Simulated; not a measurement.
# Pr2Co2SiC, a composed functional: a self-consistent calculation at fixed positions

Program: an electronic-structure code (development build), plane waves with its own PAW datasets. The cell is strained, with displaced atoms. It was generated, and needn't be a real material.

## Input

Lengths are in Å, energies in eV and positions fractional. Keys for the starting density, mixing and convergence are left out.

```yaml
crystal:
  lattice:
    - [-1.970388, 2.958348, 4.400099]
    - [4.075189, 0.062369, 0.017485]
    - [2.065534, 3.338239, -4.615794]
  atoms:
    - { symbol: Pr, position: [0.313581, 0.814039, 0.689669] }
    - { symbol: Pr, position: [0.693429, 0.190967, 0.301152] }
    - { symbol: Co, position: [0.793163, 0.493019, 0.793935] }
    - { symbol: Co, position: [0.20291, 0.500122, 0.201696] }
    - { symbol: Si, position: [0.005249, 0.999769, 0.001515] }
    - { symbol: C, position: [0.48895, 0.490906, 0.502429] }
kpoints:
  mp_grid: { grid: [4, 5, 4], shift: [0.5, 0.0, 0.5] }
magnetization:
  spin_polarized: false
scf:
  occupations: { method: gaussian, width: 0.0985 }
  lower_state_search: "off"
hamiltonian:
  pseudopotentials: { kind: paw }
  xc:
    exchange: { pbe: { weight: 1.0, kappa: 1.022, mu: 0.2465 } }
    correlation: lyp
basis:
  ecutwfc: 420
```

## Result

- Free energy: -25098.1963 eV per cell, -4183.0327 eV per atom (its zero depends on the PAW datasets)
- Energy extrapolated to zero smearing: -25098.1045 eV per cell
- Valence electrons: 68
- k-points at the start of the run: 40
- Spin: not polarised

Electrons near each atom are the smooth valence density's integral over a sphere (radii in Å: Pr 1.40, Co 1.39, Si 1.40, C 1.06). The spheres may overlap, only waves up to 11 Å⁻¹ are summed, and the values aren't ionic charges.

| Atom | Electrons |
|---|---|
| Pr 1 | 10.44 |
| Pr 2 | 10.41 |
| Co 3 | 17.01 |
| Co 4 | 17.08 |
| Si 5 | 3.41 |
| C 6 | 3.85 |

Long-wave Fourier components of the smooth valence density, as its integral over the cell times exp(-iG·r), in electrons:

| h k l | d, Å | Re | Im |
|---|---|---|---|
| 0 0 1 | 5.332 | 1.51 | -0.04 |
| 1 0 0 | 4.995 | 0.90 | -0.07 |
| 1 0 -1 | 4.508 | 22.4 | 0.85 |
| 0 1 0 | 3.727 | -23.5 | -0.85 |
| 1 -1 -1 | 3.698 | -24.0 | 0.34 |
| 0 1 1 | 3.467 | -16.3 | -0.33 |
| 1 -1 0 | 3.371 | -16.9 | 0.14 |
| 1 0 1 | 3.141 | -5.95 | -0.41 |
| 1 -1 -2 | 2.789 | 4.29 | -0.17 |
| 1 0 -2 | 2.788 | 14.5 | -1.05 |
| 0 1 -1 | 2.761 | 2.96 | -0.21 |
| 1 1 0 | 2.710 | 3.70 | -0.22 |
| 0 0 2 | 2.666 | -24.2 | -1.06 |
| 2 -1 -1 | 2.642 | 2.76 | -0.16 |

This state isn't known to be the ground state.
